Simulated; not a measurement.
# K, a composed functional: a self-consistent calculation at fixed positions

Program: an electronic-structure code (development build), plane waves with its own PAW datasets. The cell is a known structure type with other elements put in, then strained and with its atoms displaced. It was generated, and needn't be a real material.

## Input

Lengths are in Å, energies in eV and positions fractional. Keys for the starting density, mixing and convergence are left out.

```yaml
crystal:
  lattice:
    - [-2.238948, 2.20378, 1.852556]
    - [2.310256, -2.224349, 1.963926]
    - [2.319478, 2.304879, -1.877489]
  atoms:
    - { symbol: K, position: [0.903046, 0.99142, 0.872363] }
kpoints:
  mp_grid: { grid: [6, 6, 6], shift: [0.5, 0.0, 0.5] }
magnetization:
  spin_polarized: false
scf:
  occupations: { method: fermi_dirac, width: 0.0425 }
  lower_state_search: "off"
hamiltonian:
  pseudopotentials: { kind: paw }
  xc: { exchange: r2scan, correlation: pbe }
basis:
  ecutwfc: 500
```

## Result

- Free energy: -1541.9623 eV per cell, -1541.9623 eV per atom (its zero depends on the PAW datasets)
- Energy extrapolated to zero smearing: -1541.9596 eV per cell
- Valence electrons: 9
- k-points at the start of the run: 108
- Spin: not polarised

Electrons near each atom are the smooth valence density's integral over a sphere (radii in Å: K 1.40). The spheres may overlap, only waves up to 11 Å⁻¹ are summed, and the values aren't ionic charges.

| Atom | Electrons |
|---|---|
| K 1 | 7.87 |

Long-wave Fourier components of the smooth valence density, as its integral over the cell times exp(-iG·r), in electrons:

| h k l | d, Å | Re | Im |
|---|---|---|---|
| 0 0 1 | 3.287 | 3.71 | 3.84 |
| 1 -1 0 | 3.172 | 4.43 | 2.75 |
| 0 1 0 | 2.999 | 5.01 | 0.27 |
| 0 1 -1 | 2.929 | 3.60 | -3.35 |
| 1 0 0 | 2.894 | 3.99 | 2.79 |
| 1 0 -1 | 2.890 | 4.77 | -0.93 |
| 1 -1 -1 | 2.313 | 3.67 | -0.92 |
| 1 -1 1 | 2.253 | 0.77 | 3.56 |
| 1 1 -1 | 1.907 | 2.66 | -0.37 |
| 0 1 1 | 1.854 | 1.66 | 1.91 |
| 1 -2 0 | 1.820 | 2.13 | 1.17 |
| 1 0 1 | 1.813 | 0.38 | 2.38 |
| 1 0 -2 | 1.810 | 1.30 | -2.01 |
| 0 1 -2 | 1.804 | 0.05 | -2.38 |

This state isn't known to be the ground state.
